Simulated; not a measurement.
# Sb6P4, a composed functional: a self-consistent calculation at fixed positions

Program: an electronic-structure code (development build), plane waves with its own PAW datasets. The cell is a slab in vacuum. It was generated, and needn't be a real material.

## Input

Lengths are in Å, energies in eV and positions fractional. Keys for the starting density, mixing and convergence are left out.

```yaml
crystal:
  lattice:
    - [5.988753, 0.0, 0.0]
    - [1.04198, 8.371971, 0.0]
    - [0.0, 0.0, 12.569019]
  atoms:
    - { symbol: Sb, position: [0.097813, 0.187351, 0.095042] }
    - { symbol: Sb, position: [0.298678, 0.527782, 0.295644] }
    - { symbol: P, position: [0.85249, 0.528908, 0.157195] }
    - { symbol: P, position: [0.042352, 0.900114, 0.344194] }
    - { symbol: P, position: [0.331973, 0.827088, 0.057039] }
    - { symbol: P, position: [0.509669, 0.183412, 0.252086] }
    - { symbol: Sb, position: [0.375907, 0.449722, 0.082948] }
    - { symbol: Sb, position: [0.569396, 0.803453, 0.286809] }
    - { symbol: Sb, position: [0.820296, 0.926187, 0.123917] }
    - { symbol: Sb, position: [0.012574, 0.26815, 0.320679] }
kpoints:
  mp_grid: { grid: [3, 2, 1], shift: [0.5, 0.0, 0.0] }
magnetization:
  spin_polarized: false
scf:
  occupations: { method: methfessel_paxton, width: 0.0136 }
  lower_state_search: "off"
hamiltonian:
  pseudopotentials: { kind: paw }
  xc: { exchange: r2scan, correlation: pbe }
basis:
  ecutwfc: 500
```

## Result

- Free energy: -42018.5036 eV per cell, -4201.8504 eV per atom (its zero depends on the PAW datasets)
- Energy extrapolated to zero smearing: -42018.5037 eV per cell
- Valence electrons: 110
- k-points at the start of the run: 4
- Spin: not polarised

Electrons near each atom are the smooth valence density's integral over a sphere (radii in Å: Sb 1.40, P 1.39). The spheres may overlap, only waves up to 11 Å⁻¹ are summed, and the values aren't ionic charges.

| Atom | Electrons |
|---|---|
| Sb 1 | 12.93 |
| Sb 2 | 12.96 |
| P 3 | 4.01 |
| P 4 | 3.97 |
| P 5 | 3.94 |
| P 6 | 4.03 |
| Sb 7 | 12.90 |
| Sb 8 | 12.85 |
| Sb 9 | 12.86 |
| Sb 10 | 12.84 |

Long-wave Fourier components of the smooth valence density, as its integral over the cell times exp(-iG·r), in electrons:

| h k l | d, Å | Re | Im |
|---|---|---|---|
| 0 0 1 | 12.569 | 25.5 | -80.5 |
| 0 1 0 | 8.372 | -2.94 | -5.75 |
| 0 1 1 | 6.968 | 0.51 | -1.76 |
| 0 1 -1 | 6.968 | 4.82 | -7.72 |
| 0 0 2 | 6.285 | -23.2 | -15.8 |
| 1 0 0 | 5.943 | 4.40 | -13.6 |
| 1 0 1 | 5.373 | -6.47 | -5.94 |
| 1 0 -1 | 5.373 | 7.22 | -1.60 |
| 1 1 0 | 5.156 | -1.13 | 0.45 |
| 0 1 2 | 5.026 | -0.87 | -11.8 |
| 0 1 -2 | 5.026 | 7.82 | 0.41 |
| 1 1 1 | 4.770 | 1.89 | 10.8 |
| 1 1 -1 | 4.770 | 2.56 | 3.47 |
| 1 -1 0 | 4.586 | 27.2 | 44.5 |

This state isn't known to be the ground state.
